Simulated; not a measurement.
# Eu2Ir2In8, PBE: a self-consistent calculation at fixed positions

Program: an electronic-structure code (development build), plane waves with its own PAW datasets. The cell is strained, with displaced atoms. It was generated, and needn't be a real material.

## Input

Lengths are in Å, energies in eV and positions fractional. Keys for the starting density, mixing and convergence are left out.

```yaml
crystal:
  lattice:
    - [4.51252, 0.006223, 0.031954]
    - [2.244625, -8.496024, 0.101887]
    - [-0.051172, 0.073583, -7.349509]
  atoms:
    - { symbol: Eu, position: [0.380806, 0.241531, 0.737871] }
    - { symbol: Eu, position: [0.646022, 0.74831, 0.254162] }
    - { symbol: Ir, position: [0.681432, 0.543629, 0.718808] }
    - { symbol: Ir, position: [0.271531, 0.441578, 0.248685] }
    - { symbol: In, position: [0.151751, 0.623745, 0.953702] }
    - { symbol: In, position: [0.817123, 0.366985, 0.455503] }
    - { symbol: In, position: [0.807735, 0.369921, 0.06296] }
    - { symbol: In, position: [0.165236, 0.634181, 0.544175] }
    - { symbol: In, position: [0.56999, 0.84461, 0.741849] }
    - { symbol: In, position: [0.472556, 0.124385, 0.233536] }
    - { symbol: In, position: [0.010664, 0.983948, 0.009801] }
    - { symbol: In, position: [0.003662, 0.976471, 0.497923] }
kpoints:
  mp_grid: { grid: [4, 2, 3], shift: [0.0, 0.0, 0.5] }
magnetization:
  spin_polarized: false
scf:
  occupations: { method: fermi_dirac }
  lower_state_search: "off"
hamiltonian:
  pseudopotentials: { kind: paw }
  xc: pbe
basis:
  ecutwfc: 420
```

## Result

- Free energy: -86176.7261 eV per cell, -7181.3938 eV per atom (its zero depends on the PAW datasets)
- Energy extrapolated to zero smearing: -86175.8056 eV per cell
- Valence electrons: 172
- k-points at the start of the run: 14
- Spin: not polarised

Electrons near each atom are the smooth valence density's integral over a sphere (radii in Å: Eu 1.40, Ir 1.40, In 1.40). The spheres may overlap, only waves up to 11 Å⁻¹ are summed, and the values aren't ionic charges.

| Atom | Electrons |
|---|---|
| Eu 1 | 14.69 |
| Eu 2 | 14.74 |
| Ir 3 | 16.12 |
| Ir 4 | 16.04 |
| In 5 | 11.56 |
| In 6 | 11.74 |
| In 7 | 11.58 |
| In 8 | 11.70 |
| In 9 | 11.56 |
| In 10 | 11.52 |
| In 11 | 11.44 |
| In 12 | 11.46 |

Long-wave Fourier components of the smooth valence density, as its integral over the cell times exp(-iG·r), in electrons:

| h k l | d, Å | Re | Im |
|---|---|---|---|
| 0 1 0 | 8.498 | -23.2 | 2.81 |
| 0 0 1 | 7.348 | -4.37 | -2.35 |
| 0 1 -1 | 5.614 | 10.1 | -0.94 |
| 0 1 1 | 5.504 | -4.55 | -2.92 |
| 1 0 0 | 4.364 | -4.82 | 3.62 |
| 1 1 0 | 4.358 | -3.95 | 4.17 |
| 0 2 0 | 4.249 | 8.82 | 4.42 |
| 1 1 -1 | 3.780 | -8.98 | -0.40 |
| 1 0 -1 | 3.766 | 2.87 | 1.90 |
| 1 0 1 | 3.739 | -0.34 | -6.56 |
| 1 1 1 | 3.718 | 7.03 | 5.75 |
| 0 2 -1 | 3.711 | -7.87 | 1.47 |
| 0 0 2 | 3.674 | -16.5 | -10.9 |
| 0 2 1 | 3.647 | 9.89 | -3.59 |

This state isn't known to be the ground state.
